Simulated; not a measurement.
# Nb3Mn3Si3, a composed functional: a self-consistent calculation at fixed positions

Program: an electronic-structure code (development build), plane waves with its own PAW datasets. The cell is strained, with displaced atoms. It was generated, and needn't be a real material.

## Input

Lengths are in Å, energies in eV and positions fractional. Keys for the starting density, mixing and convergence are left out.

```yaml
crystal:
  lattice:
    - [6.656406, 0.108955, -0.023937]
    - [-3.233845, 5.470018, -0.078486]
    - [-0.013256, -0.05784, 3.558153]
  atoms:
    - { symbol: Nb, position: [0.586326, 0.99602, 0.481392] }
    - { symbol: Nb, position: [0.411456, 0.424054, 0.512612] }
    - { symbol: Nb, position: [0.993385, 0.578462, 0.515505] }
    - { symbol: Mn, position: [0.251443, 0.006267, 0.991696] }
    - { symbol: Mn, position: [0.753077, 0.76174, 0.006335] }
    - { symbol: Mn, position: [0.985912, 0.238516, 0.994245] }
    - { symbol: Si, position: [0.341505, 0.67178, 0.999768] }
    - { symbol: Si, position: [0.678593, 0.350819, 0.995334] }
    - { symbol: Si, position: [0.002193, 0.998991, 0.501835] }
kpoints:
  mp_grid: { grid: [3, 3, 5], shift: [0.5, 0.0, 0.5] }
magnetization:
  spin_polarized: false
scf:
  occupations: { method: gaussian, width: 0.0247 }
  lower_state_search: "off"
hamiltonian:
  pseudopotentials: { kind: paw }
  xc: { exchange: { rpbe: 0.74, b88: 0.26 }, correlation: lyp }
basis:
  ecutwfc: 420
```

## Result

- Free energy: -27313.0661 eV per cell, -3034.7851 eV per atom (its zero depends on the PAW datasets)
- Energy extrapolated to zero smearing: -27313.0633 eV per cell
- Valence electrons: 96
- k-points at the start of the run: 23
- Spin: not polarised

Electrons near each atom are the smooth valence density's integral over a sphere (radii in Å: Nb 1.40, Mn 1.40, Si 1.40). The spheres may overlap, only waves up to 11 Å⁻¹ are summed, and the values aren't ionic charges.

| Atom | Electrons |
|---|---|
| Nb 1 | 11.39 |
| Nb 2 | 11.38 |
| Nb 3 | 11.38 |
| Mn 4 | 14.78 |
| Mn 5 | 14.94 |
| Mn 6 | 14.89 |
| Si 7 | 3.96 |
| Si 8 | 3.92 |
| Si 9 | 4.04 |

Long-wave Fourier components of the smooth valence density, as its integral over the cell times exp(-iG·r), in electrons:

| h k l | d, Å | Re | Im |
|---|---|---|---|
| 1 0 0 | 5.784 | 6.06 | 1.66 |
| 1 -1 0 | 5.617 | 6.22 | 1.80 |
| 0 1 0 | 5.520 | 7.01 | 0.12 |
| 0 0 1 | 3.557 | 12.2 | 1.13 |
| 2 -1 0 | 3.327 | -17.3 | 6.31 |
| 1 1 0 | 3.267 | -14.9 | -7.98 |
| 1 -2 0 | 3.176 | -13.6 | -7.79 |
| 1 0 -1 | 3.061 | 11.5 | -0.44 |
| 0 1 -1 | 3.035 | 14.1 | 0.77 |
| 1 -1 1 | 3.020 | 14.1 | 0.11 |
| 1 0 1 | 3.000 | 14.7 | 2.10 |
| 1 -1 -1 | 2.990 | 12.1 | -0.35 |
| 0 1 1 | 2.947 | 15.5 | -1.90 |
| 2 0 0 | 2.892 | 1.95 | 3.18 |

This state isn't known to be the ground state.
